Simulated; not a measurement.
# Se4Sc2Na2, a composed functional: a self-consistent calculation at fixed positions

Program: an electronic-structure code (development build), plane waves with its own PAW datasets. The cell is a known structure type with other elements put in, at an estimated volume. It was generated, and needn't be a real material.

## Input

Lengths are in Å, energies in eV and positions fractional. Keys for the starting density, mixing and convergence are left out.

```yaml
crystal:
  lattice:
    - [1.743545, 3.019903, 0.0]
    - [-1.743545, 3.019903, 0.0]
    - [0.0, 0.0, 15.41502]
  atoms:
    - { symbol: Se, position: [0.3333, 0.3334, 0.141] }
    - { symbol: Se, position: [0.6666, 0.6667, 0.641] }
    - { symbol: Se, position: [0.3333, 0.3334, 0.359] }
    - { symbol: Se, position: [0.6667, 0.6667, 0.859] }
    - { symbol: Sc, position: [0.0, 0.0, 0.25] }
    - { symbol: Sc, position: [0.0, 0.0, 0.75] }
    - { symbol: Na, position: [0.0, 0.0, 0.0] }
    - { symbol: Na, position: [0.0, 0.0, 0.5] }
kpoints:
  mp_grid: { grid: [6, 6, 2], shift: [0.0, 0.0, 0.5] }
magnetization:
  spin_polarized: false
scf:
  occupations: { method: fermi_dirac }
  lower_state_search: "off"
hamiltonian:
  pseudopotentials: { kind: paw }
  xc: { exchange: r2scan, correlation: pbe }
basis:
  ecutwfc: 500
```

## Result

- Free energy: -29181.6883 eV per cell, -3647.7110 eV per atom (its zero depends on the PAW datasets)
- Energy extrapolated to zero smearing: -29181.6877 eV per cell
- Valence electrons: 104
- k-points at the start of the run: 21
- Spin: not polarised

Electrons near each atom are the smooth valence density's integral over a sphere (radii in Å: Se 1.40, Sc 1.40, Na 1.40). The spheres may overlap, only waves up to 11 Å⁻¹ are summed, and the values aren't ionic charges.

| Atom | Electrons |
|---|---|
| Se 1 | 15.28 |
| Se 2 | 15.28 |
| Se 3 | 15.28 |
| Se 4 | 15.28 |
| Sc 5 | 9.76 |
| Sc 6 | 9.76 |
| Na 7 | 8.24 |
| Na 8 | 8.24 |

Long-wave Fourier components of the smooth valence density, as its integral over the cell times exp(-iG·r), in electrons:

| h k l | d, Å | Re | Im |
|---|---|---|---|
| 0 0 2 | 7.707 | -14.9 | 0.00 |
| 0 0 4 | 3.854 | -17.1 | 0.00 |
| 0 1 0 | 3.020 | 4.07 | 0.01 |
| 1 0 0 | 3.020 | 4.08 | 0.00 |
| 1 1 0 | 3.020 | 4.08 | 0.00 |
| 0 1 1 | 2.964 | -29.3 | 0.01 |
| 0 1 -1 | 2.964 | 29.3 | -0.01 |
| 1 0 1 | 2.964 | -29.3 | 0.00 |
| 1 0 -1 | 2.964 | 29.3 | 0.01 |
| 1 1 1 | 2.964 | 29.3 | 0.00 |
| 1 1 -1 | 2.964 | -29.3 | 0.01 |
| 0 1 2 | 2.812 | 5.20 | 0.00 |
| 0 1 -2 | 2.812 | 5.20 | 0.00 |
| 1 0 2 | 2.812 | 5.20 | 0.01 |

This state isn't known to be the ground state.
